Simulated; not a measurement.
# ErF4, PBE: a self-consistent calculation at fixed positions

Program: an electronic-structure code (development build), plane waves with its own PAW datasets. The system is an isolated atom, molecule or cluster in a periodic box.

## Input

Lengths are in Å, energies in eV and positions fractional. Keys for the starting density, mixing and convergence are left out.

```yaml
crystal:
  lattice:
    - [14.826833, 0.0, 0.0]
    - [0.0, 13.450743, 0.0]
    - [0.0, 0.0, 14.98089]
  atoms:
    - { symbol: Er, position: [0.49745132, 0.492328967, 0.500935342] }
    - { symbol: F, position: [0.369102026, 0.419112432, 0.455305871] }
    - { symbol: F, position: [0.498555567, 0.593136667, 0.365306328] }
    - { symbol: F, position: [0.630897974, 0.581184303, 0.5396004] }
    - { symbol: F, position: [0.511736151, 0.406863333, 0.634693672] }
kpoints:
  mp_grid: { grid: [1, 1, 1], shift: [0.0, 0.0, 0.0] }
magnetization:
  spin_polarized: false
scf:
  occupations: { method: gaussian, width: 0.1339 }
  lower_state_search: "off"
hamiltonian:
  pseudopotentials: { kind: paw }
  xc: pbe
basis:
  ecutwfc: 420
```

## Result

- Free energy: -15318.1410 eV per cell, -3063.6282 eV per atom (its zero depends on the PAW datasets)
- Energy extrapolated to zero smearing: -15317.9418 eV per cell
- Valence electrons: 50
- k-points at the start of the run: 1
- Spin: not polarised

Electrons near each atom are the smooth valence density's integral over a sphere (radii in Å: Er 1.40, F 0.96). The spheres may overlap, only waves up to 11 Å⁻¹ are summed, and the values aren't ionic charges.

| Atom | Electrons |
|---|---|
| Er 1 | 19.64 |
| F 2 | 6.55 |
| F 3 | 6.49 |
| F 4 | 6.50 |
| F 5 | 6.53 |

Long-wave Fourier components of the smooth valence density, as its integral over the cell times exp(-iG·r), in electrons:

| h k l | d, Å | Re | Im |
|---|---|---|---|
| 0 0 1 | 14.981 | -43.9 | -0.10 |
| 1 0 0 | 14.827 | -44.6 | 0.13 |
| 0 1 0 | 13.451 | -44.8 | -0.98 |
| 1 0 1 | 10.538 | 35.6 | 0.02 |
| 1 0 -1 | 10.538 | 42.0 | -0.05 |
| 0 1 1 | 10.008 | 43.9 | 1.00 |
| 0 1 -1 | 10.008 | 35.6 | 0.86 |
| 1 1 0 | 9.962 | 35.4 | 0.90 |
| 1 -1 0 | 9.962 | 45.0 | -1.00 |
| 1 1 1 | 8.295 | -32.6 | -0.71 |
| 1 1 -1 | 8.295 | -28.8 | -1.20 |
| 1 -1 1 | 8.295 | -32.7 | 0.59 |
| 1 -1 -1 | 8.295 | -47.4 | 1.17 |
| 0 0 2 | 7.490 | 29.6 | 0.15 |

This state isn't known to be the ground state.
